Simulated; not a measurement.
# ReO6MgSr2, a composed functional: a self-consistent calculation at fixed positions

Program: an electronic-structure code (development build), plane waves with its own PAW datasets. The cell matches entry 1532707 of the Crystallography Open Database, at 0.994 times its volume per atom.

## Input

Lengths are in Å, energies in eV and positions fractional. Keys for the starting density, mixing and convergence are left out.

```yaml
crystal:
  lattice:
    - [0.0, 5.55952, 0.0]
    - [5.55952, 0.0, 0.0]
    - [2.77976, 2.77976, -3.953577]
  atoms:
    - { symbol: Re, position: [0.0, 0.0, 0.0] }
    - { symbol: O, position: [0.2466, 0.2466, 0.0] }
    - { symbol: O, position: [0.2466, 0.7534, 0.0] }
    - { symbol: O, position: [0.7534, 0.7534, 0.0] }
    - { symbol: O, position: [0.7534, 0.2466, 0.0] }
    - { symbol: Mg, position: [0.5, 0.5, 0.0] }
    - { symbol: O, position: [0.2471, 0.2471, 0.5058] }
    - { symbol: O, position: [0.7529, 0.7529, 0.4942] }
    - { symbol: Sr, position: [0.75, 0.25, 0.5] }
    - { symbol: Sr, position: [0.25, 0.75, 0.5] }
kpoints:
  mp_grid: { grid: [4, 4, 5], shift: [0.0, 0.0, 0.0] }
magnetization:
  spin_polarized: false
scf:
  occupations: { method: cold, width: 0.0244 }
  lower_state_search: "off"
hamiltonian:
  pseudopotentials: { kind: paw }
  xc: { exchange: r2scan, correlation: pbesol }
basis:
  ecutwfc: 500
```

## Result

- Free energy: -23376.9924 eV per cell, -2337.6992 eV per atom (its zero depends on the PAW datasets)
- Energy extrapolated to zero smearing: -23376.9924 eV per cell
- Valence electrons: 81
- k-points at the start of the run: 27
- Spin: not polarised

Electrons near each atom are the smooth valence density's integral over a sphere (radii in Å: Re 1.40, O 0.95, Mg 1.40, Sr 1.40). The spheres may overlap, only waves up to 11 Å⁻¹ are summed, and the values aren't ionic charges.

| Atom | Electrons |
|---|---|
| Re 1 | 14.46 |
| O 2 | 5.79 |
| O 3 | 5.79 |
| O 4 | 5.79 |
| O 5 | 5.79 |
| Mg 6 | 10.18 |
| O 7 | 5.79 |
| O 8 | 5.79 |
| Sr 9 | 8.02 |
| Sr 10 | 8.02 |

Long-wave Fourier components of the smooth valence density, as the integral over the cell of the density times exp(-iG·r), in electrons:

| h k l | d, Å | Re | Im |
|---|---|---|---|
| 0 1 0 | 4.548 | 3.31 | 0.00 |
| 0 1 1 | 4.548 | 3.31 | 0.00 |
| 1 0 0 | 4.548 | 3.31 | 0.00 |
| 1 0 1 | 4.548 | 3.31 | 0.00 |
| 0 0 1 | 3.954 | 16.2 | 0.00 |
| 1 1 1 | 3.931 | 16.2 | 0.00 |
| 1 -1 0 | 3.931 | 16.2 | 0.00 |
| 1 1 0 | 2.788 | 14.0 | 0.00 |
| 1 1 2 | 2.788 | 14.0 | 0.00 |
| 1 -1 1 | 2.788 | 14.0 | 0.00 |
| 1 -1 -1 | 2.788 | 14.0 | 0.00 |
| 0 2 1 | 2.780 | 14.0 | 0.00 |
| 2 0 1 | 2.780 | 14.0 | 0.00 |
| 0 1 2 | 2.382 | -0.45 | 0.00 |

This state isn't known to be the ground state.
